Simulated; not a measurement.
# Cd2Ti2O6, r2SCAN: a self-consistent calculation at fixed positions

Program: an electronic-structure code (development build), plane waves with its own PAW datasets. The cell is a known structure type with other elements put in, at an estimated volume. It was generated, and needn't be a real material.

## Input

Lengths are in Å, energies in eV and positions fractional. Keys for the starting density, mixing and convergence are left out.

```yaml
crystal:
  lattice:
    - [2.68136742, 4.64426174, 0.0]
    - [-2.68136742, 4.64426174, 0.0]
    - [-2.68136742, 1.54808388, 4.91566585]
  atoms:
    - { symbol: Cd, position: [0.35563, 0.28874, 0.06689] }
    - { symbol: Cd, position: [0.64437, 0.71126, 0.93311] }
    - { symbol: Ti, position: [0.14496, 0.71008, 0.43488] }
    - { symbol: Ti, position: [0.85504, 0.28992, 0.56512] }
    - { symbol: O, position: [0.56231, 0.21308, 0.73923] }
    - { symbol: O, position: [0.22461, 0.82308, 0.73923] }
    - { symbol: O, position: [0.95231, 0.48538, 0.73923] }
    - { symbol: O, position: [0.43769, 0.78692, 0.26077] }
    - { symbol: O, position: [0.77539, 0.17692, 0.26077] }
    - { symbol: O, position: [0.04769, 0.51462, 0.26077] }
kpoints:
  mp_grid: { grid: [4, 5, 4], shift: [0.0, 0.0, 0.5] }
magnetization:
  spin_polarized: false
scf:
  occupations: { method: fermi_dirac, width: 0.0568 }
  lower_state_search: "off"
hamiltonian:
  pseudopotentials: { kind: paw }
  xc: r2scan
basis:
  ecutwfc: 500
```

## Result

- Free energy: -24965.0992 eV per cell, -2496.5099 eV per atom (its zero depends on the PAW datasets)
- Energy extrapolated to zero smearing: -24965.0992 eV per cell
- Valence electrons: 100
- k-points at the start of the run: 40
- Spin: not polarised

Electrons near each atom are the smooth valence density's integral over a sphere (radii in Å: Cd 1.40, Ti 1.40, O 0.95). The spheres may overlap, only waves up to 11 Å⁻¹ are summed, and the values aren't ionic charges.

| Atom | Electrons |
|---|---|
| Cd 1 | 18.87 |
| Cd 2 | 18.87 |
| Ti 3 | 11.17 |
| Ti 4 | 11.17 |
| O 5 | 5.70 |
| O 6 | 5.70 |
| O 7 | 5.70 |
| O 8 | 5.70 |
| O 9 | 5.70 |
| O 10 | 5.70 |

Long-wave Fourier components of the smooth valence density, as its integral over the cell times exp(-iG·r), in electrons:

| h k l | d, Å | Re | Im |
|---|---|---|---|
| 0 0 1 | 4.916 | 11.2 | 0.00 |
| 0 1 1 | 4.430 | -7.00 | 0.00 |
| 1 0 0 | 4.430 | -7.00 | 0.00 |
| 1 1 0 | 4.430 | -7.00 | 0.00 |
| 0 1 0 | 3.930 | -15.0 | 0.00 |
| 1 0 -1 | 3.930 | -15.0 | 0.00 |
| 1 1 1 | 3.930 | -15.0 | 0.00 |
| 0 1 2 | 2.888 | -32.7 | 0.00 |
| 1 0 1 | 2.888 | -32.7 | 0.00 |
| 1 1 -1 | 2.888 | -32.7 | 0.00 |
| 1 2 1 | 2.681 | 25.9 | 0.00 |
| 1 -1 -1 | 2.681 | 25.9 | 0.00 |
| 2 1 0 | 2.681 | 25.9 | 0.00 |
| 0 1 -1 | 2.490 | 1.03 | 0.00 |

This state isn't known to be the ground state.
